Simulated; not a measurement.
# Er4Pd4Bi2, PBE: a self-consistent calculation at fixed positions

Program: an electronic-structure code (development build), plane waves with its own PAW datasets. The cell is a known structure type with other elements put in, then strained and with its atoms displaced. It was generated, and needn't be a real material.

## Input

Lengths are in Å, energies in eV and positions fractional. Keys for the starting density, mixing and convergence are left out.

```yaml
crystal:
  lattice:
    - [7.864656, 0.305752, -0.182973]
    - [0.305752, 7.841494, -0.033927]
    - [-0.08943, -0.016582, 3.801934]
  atoms:
    - { symbol: Er, position: [0.184776, 0.70063, 0.52848] }
    - { symbol: Er, position: [0.343857, 0.19585, 0.455154] }
    - { symbol: Er, position: [0.806378, 0.347864, 0.551977] }
    - { symbol: Er, position: [0.688401, 0.832354, 0.435282] }
    - { symbol: Pd, position: [0.422952, 0.921808, 0.976878] }
    - { symbol: Pd, position: [0.098218, 0.365044, 0.945253] }
    - { symbol: Pd, position: [0.628786, 0.136797, 0.998386] }
    - { symbol: Pd, position: [0.871602, 0.651684, 0.980001] }
    - { symbol: Bi, position: [0.990209, 0.993334, 0.904913] }
    - { symbol: Bi, position: [0.539551, 0.467647, 0.090386] }
kpoints:
  mp_grid: { grid: [3, 3, 5], shift: [0.5, 0.0, 0.5] }
magnetization:
  spin_polarized: false
scf:
  occupations: { method: fermi_dirac }
  lower_state_search: "off"
hamiltonian:
  pseudopotentials: { kind: paw }
  xc: pbe
basis:
  ecutwfc: 420
```

## Result

- Free energy: -101034.6967 eV per cell, -10103.4697 eV per atom (its zero depends on the PAW datasets)
- Energy extrapolated to zero smearing: -101033.5605 eV per cell
- Valence electrons: 190
- k-points at the start of the run: 23
- Spin: not polarised

Electrons near each atom are the smooth valence density's integral over a sphere (radii in Å: Er 1.40, Pd 1.40, Bi 1.40). The spheres may overlap, only waves up to 11 Å⁻¹ are summed, and the values aren't ionic charges.

| Atom | Electrons |
|---|---|
| Er 1 | 19.93 |
| Er 2 | 20.05 |
| Er 3 | 20.16 |
| Er 4 | 20.13 |
| Pd 5 | 17.43 |
| Pd 6 | 17.27 |
| Pd 7 | 17.54 |
| Pd 8 | 17.38 |
| Bi 9 | 12.89 |
| Bi 10 | 13.02 |

Long-wave Fourier components of the smooth valence density, as its integral over the cell times exp(-iG·r), in electrons:

| h k l | d, Å | Re | Im |
|---|---|---|---|
| 1 0 0 | 7.840 | -4.60 | 13.3 |
| 0 1 0 | 7.824 | 4.10 | -4.63 |
| 1 1 0 | 5.766 | -26.4 | 6.10 |
| 1 -1 0 | 5.335 | -21.2 | -12.5 |
| 2 0 0 | 3.920 | -12.6 | -2.83 |
| 0 2 0 | 3.912 | -22.3 | 13.4 |
| 0 0 1 | 3.799 | 6.80 | 5.79 |
| 2 1 0 | 3.619 | 15.0 | -1.58 |
| 1 2 0 | 3.614 | -19.5 | 5.91 |
| 1 0 -1 | 3.482 | -1.86 | -13.3 |
| 0 1 -1 | 3.425 | 2.63 | -3.94 |
| 0 1 1 | 3.409 | 8.01 | -5.05 |
| 2 -1 0 | 3.401 | -0.10 | 9.38 |
| 1 -2 0 | 3.397 | 8.25 | 4.70 |

This state isn't known to be the ground state.
